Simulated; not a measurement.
# Al2LuSi2, PBE: a self-consistent calculation at fixed positions

Program: an electronic-structure code (development build), plane waves with its own PAW datasets. The cell is a known structure type with other elements put in, at an estimated volume. It was generated, and needn't be a real material.

## Input

Lengths are in Å, energies in eV and positions fractional. Keys for the starting density, mixing and convergence are left out.

```yaml
crystal:
  lattice:
    - [4.129499, 0.0, 0.0]
    - [-2.064749, 3.576255, 0.0]
    - [0.0, 0.0, 6.566499]
  atoms:
    - { symbol: Al, position: [0.3333, 0.6667, 0.6415] }
    - { symbol: Al, position: [0.6667, 0.3333, 0.3585] }
    - { symbol: Lu, position: [0.0, 0.0, 0.0] }
    - { symbol: Si, position: [0.3333, 0.6667, 0.25137] }
    - { symbol: Si, position: [0.6667, 0.3333, 0.74863] }
kpoints:
  mp_grid: { grid: [5, 5, 3], shift: [0.0, 0.0, 0.0] }
magnetization:
  spin_polarized: false
scf:
  occupations: { method: cold, width: 0.0518 }
  lower_state_search: "off"
hamiltonian:
  pseudopotentials: { kind: paw }
  xc: pbe
basis:
  ecutwfc: 420
```

## Result

- Free energy: -17080.6507 eV per cell, -3416.1301 eV per atom (its zero depends on the PAW datasets)
- Energy extrapolated to zero smearing: -17080.6495 eV per cell
- Valence electrons: 39
- k-points at the start of the run: 24
- Spin: not polarised

Electrons near each atom are the smooth valence density's integral over a sphere (radii in Å: Al 1.40, Lu 1.40, Si 1.40). The spheres may overlap, only waves up to 11 Å⁻¹ are summed, and the values aren't ionic charges.

| Atom | Electrons |
|---|---|
| Al 1 | 2.22 |
| Al 2 | 2.22 |
| Lu 3 | 22.88 |
| Si 4 | 3.56 |
| Si 5 | 3.56 |

Long-wave Fourier components of the smooth valence density, as its integral over the cell times exp(-iG·r), in electrons:

| h k l | d, Å | Re | Im |
|---|---|---|---|
| 0 0 1 | 6.566 | 19.9 | 0.00 |
| 1 0 0 | 3.576 | 16.2 | 0.00 |
| 0 1 0 | 3.576 | 16.2 | 0.00 |
| 1 -1 0 | 3.576 | 16.2 | 0.00 |
| 0 0 2 | 3.283 | 14.9 | 0.00 |
| 0 1 1 | 3.141 | 19.4 | 0.00 |
| 0 1 -1 | 3.141 | 16.6 | 0.00 |
| 1 0 1 | 3.141 | 16.6 | 0.00 |
| 1 0 -1 | 3.141 | 19.4 | 0.00 |
| 1 -1 1 | 3.141 | 19.4 | 0.00 |
| 1 -1 -1 | 3.141 | 16.6 | 0.00 |
| 1 0 2 | 2.419 | 15.2 | 0.00 |
| 1 0 -2 | 2.419 | 15.3 | 0.00 |
| 0 1 2 | 2.419 | 15.3 | 0.00 |

This state isn't known to be the ground state.
